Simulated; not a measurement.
# CdZr2As3, r2SCAN: a self-consistent calculation at fixed positions

Program: an electronic-structure code (development build), plane waves with its own PAW datasets. The cell is a known structure type with other elements put in, at an estimated volume. It was generated, and needn't be a real material.

## Input

Lengths are in Å, energies in eV and positions fractional. Keys for the starting density, mixing and convergence are left out.

```yaml
crystal:
  lattice:
    - [3.822943, 0.0, 0.0]
    - [0.0, 3.822943, 0.0]
    - [0.0, 0.0, 8.437854]
  atoms:
    - { symbol: Cd, position: [0.0, 0.0, 0.0] }
    - { symbol: Zr, position: [0.0, 0.5, 0.7365] }
    - { symbol: Zr, position: [0.5, 0.0, 0.2635] }
    - { symbol: As, position: [0.5, 0.5, 0.0] }
    - { symbol: As, position: [0.0, 0.5, 0.3835] }
    - { symbol: As, position: [0.5, 0.0, 0.6165] }
kpoints:
  mp_grid: { grid: [5, 5, 2], shift: [0.0, 0.0, 0.5] }
magnetization:
  spin_polarized: false
scf:
  occupations: { method: fermi_dirac }
  lower_state_search: "off"
hamiltonian:
  pseudopotentials: { kind: paw }
  xc: r2scan
basis:
  ecutwfc: 500
```

## Result

- Free energy: -31256.1046 eV per cell, -5209.3508 eV per atom (its zero depends on the PAW datasets)
- Energy extrapolated to zero smearing: -31256.0503 eV per cell
- Valence electrons: 89
- k-points at the start of the run: 6
- Spin: not polarised

Electrons near each atom are the smooth valence density's integral over a sphere (radii in Å: Cd 1.40, Zr 1.40, As 1.40). The spheres may overlap, only waves up to 11 Å⁻¹ are summed, and the values aren't ionic charges.

| Atom | Electrons |
|---|---|
| Cd 1 | 19.04 |
| Zr 2 | 9.90 |
| Zr 3 | 9.90 |
| As 4 | 14.28 |
| As 5 | 14.07 |
| As 6 | 14.07 |

Long-wave Fourier components of the smooth valence density, as its integral over the cell times exp(-iG·r), in electrons:

| h k l | d, Å | Re | Im |
|---|---|---|---|
| 0 0 1 | 8.438 | 10.1 | 0.00 |
| 0 0 2 | 4.219 | 14.8 | 0.00 |
| 0 1 0 | 3.823 | 3.86 | 0.00 |
| 1 0 0 | 3.823 | 3.86 | 0.00 |
| 0 1 1 | 3.482 | 3.68 | 1.14 |
| 0 1 -1 | 3.482 | 3.68 | -1.14 |
| 1 0 1 | 3.482 | 3.68 | -1.14 |
| 1 0 -1 | 3.482 | 3.68 | 1.14 |
| 0 1 2 | 2.833 | 3.19 | -17.4 |
| 0 1 -2 | 2.833 | 3.19 | 17.4 |
| 1 0 2 | 2.833 | 3.19 | 17.4 |
| 1 0 -2 | 2.833 | 3.19 | -17.4 |
| 0 0 3 | 2.813 | 36.5 | 0.00 |
| 1 1 0 | 2.703 | -7.04 | 0.00 |

This state isn't known to be the ground state.
